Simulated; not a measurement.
# Ba2TiO3, r2SCAN +U: a self-consistent calculation at fixed positions

Program: an electronic-structure code (development build), plane waves with its own PAW datasets. The cell is a known structure type with other elements put in, at an estimated volume. It was generated, and needn't be a real material.

## Input

Lengths are in Å, energies in eV and positions fractional. Keys for the starting density, mixing and convergence are left out.

```yaml
crystal:
  lattice:
    - [0.0, 0.0, 3.897132]
    - [0.0, -4.144805, 0.0]
    - [6.773403, 2.072402, -1.948566]
  atoms:
    - { symbol: Ba, position: [0.3539, 0.3539, 0.7078] }
    - { symbol: Ba, position: [0.6461, 0.6461, 0.2922] }
    - { symbol: Ti, position: [0.0, 0.0, 0.0] }
    - { symbol: O, position: [0.0, 0.5, 0.0] }
    - { symbol: O, position: [0.1519, 0.1519, 0.3038] }
    - { symbol: O, position: [0.8481, 0.8481, 0.6962] }
kpoints:
  mp_grid: { grid: [5, 5, 3], shift: [0.5, 0.0, 0.0] }
magnetization:
  spin_polarized: true
  magnetic_field: 36.8
scf:
  occupations: { method: fermi_dirac, width: 0.0622 }
hamiltonian:
  pseudopotentials: { kind: paw }
  xc: r2scan
  hubbard:
    projectors: all-electron-ortho-atomic
    sites: [{ species: Ti, l: d, u_eff: 3.18 }]
basis:
  ecutwfc: 500
```

## Result

- Free energy: -16145.9230 eV per cell, -2690.9872 eV per atom (its zero depends on the PAW datasets)
- Energy extrapolated to zero smearing: -16145.9223 eV per cell
- Valence electrons: 50
- k-points at the start of the run: 38
- Spin: collinear, with every site's spin moment under 0.01 μB

Electrons near each atom are the smooth valence density's integral over a sphere (radii in Å: Ba 1.40, Ti 1.40, O 0.95). The spheres may overlap, only waves up to 11 Å⁻¹ are summed, and the values aren't ionic charges.

| Atom | Electrons |
|---|---|
| Ba 1 | 7.41 |
| Ba 2 | 7.41 |
| Ti 3 | 11.09 |
| O 4 | 5.73 |
| O 5 | 5.66 |
| O 6 | 5.66 |

Eigenvalues of the Hubbard occupation matrices (spin up; spin down):

- Ti 3 3d: 0.07 0.08 0.11 0.23 0.77; 0.07 0.08 0.11 0.23 0.77

Long-wave Fourier components of the smooth valence density, as its integral over the cell times exp(-iG·r), in electrons:

| h k l | d, Å | Re | Im |
|---|---|---|---|
| 0 0 1 | 6.773 | 8.48 | 0.00 |
| 0 1 -1 | 3.963 | 3.26 | 0.00 |
| 0 1 0 | 3.963 | 3.26 | 0.00 |
| 1 0 0 | 3.745 | 13.5 | 0.00 |
| 1 0 -1 | 3.745 | 13.5 | 0.00 |
| 0 0 2 | 3.387 | -2.17 | 0.00 |
| 0 1 1 | 3.054 | 0.40 | 0.00 |
| 0 1 -2 | 3.054 | 0.40 | 0.00 |
| 1 0 1 | 2.950 | 8.98 | 0.00 |
| 1 0 -2 | 2.950 | 8.98 | 0.00 |
| 1 1 -1 | 2.839 | 17.5 | 0.00 |
| 1 -1 0 | 2.839 | 17.5 | 0.00 |
| 1 1 0 | 2.619 | -1.94 | 0.00 |
| 1 1 -2 | 2.619 | -1.94 | 0.00 |

This state isn't known to be the ground state.
